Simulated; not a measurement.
# Hg, r2SCAN: a self-consistent calculation at fixed positions

Program: an electronic-structure code (development build), plane waves with its own PAW datasets. The cell is a known structure type with other elements put in, then strained and with its atoms displaced. It was generated, and needn't be a real material.

## Input

Lengths are in Å, energies in eV and positions fractional. Keys for the starting density, mixing and convergence are left out.

```yaml
crystal:
  lattice:
    - [-1.952886, 1.952038, 1.991636]
    - [1.941293, -1.915942, 1.943947]
    - [1.9084, 1.871456, -1.95554]
  atoms:
    - { symbol: Hg, position: [0.985601, 0.998809, 0.004699] }
kpoints:
  mp_grid: { grid: [6, 7, 7], shift: [0.0, 0.5, 0.5] }
magnetization:
  spin_polarized: false
scf:
  occupations: { method: fermi_dirac, width: 0.0185 }
  lower_state_search: "off"
hamiltonian:
  pseudopotentials: { kind: paw }
  xc: r2scan
basis:
  ecutwfc: 500
```

## Result

- Free energy: -13827.8236 eV per cell, -13827.8236 eV per atom (its zero depends on the PAW datasets)
- Energy extrapolated to zero smearing: -13827.8234 eV per cell
- Valence electrons: 20
- k-points at the start of the run: 148
- Spin: not polarised

Electrons near each atom are the smooth valence density's integral over a sphere (radii in Å: Hg 1.40). The spheres may overlap, only waves up to 11 Å⁻¹ are summed, and the values aren't ionic charges.

| Atom | Electrons |
|---|---|
| Hg 1 | 18.50 |

Long-wave Fourier components of the smooth valence density, as its integral over the cell times exp(-iG·r), in electrons:

| h k l | d, Å | Re | Im |
|---|---|---|---|
| 1 0 0 | 2.768 | 11.6 | 1.05 |
| 1 0 -1 | 2.759 | 11.6 | 1.39 |
| 1 -1 0 | 2.744 | 11.5 | 0.96 |
| 0 1 0 | 2.744 | 11.6 | 0.09 |
| 0 1 -1 | 2.717 | 11.5 | 0.42 |
| 0 0 1 | 2.681 | 11.3 | -0.33 |
| 1 1 -1 | 1.968 | 7.53 | 0.96 |
| 1 -1 -1 | 1.924 | 7.28 | 0.82 |
| 1 -1 1 | 1.911 | 7.23 | 0.39 |
| 2 0 -1 | 1.612 | 5.04 | 1.08 |
| 2 -1 -1 | 1.595 | 4.93 | 1.01 |
| 2 -1 0 | 1.593 | 4.94 | 0.87 |
| 1 1 0 | 1.593 | 4.99 | 0.49 |
| 0 2 -1 | 1.586 | 4.95 | 0.22 |

This state isn't known to be the ground state.
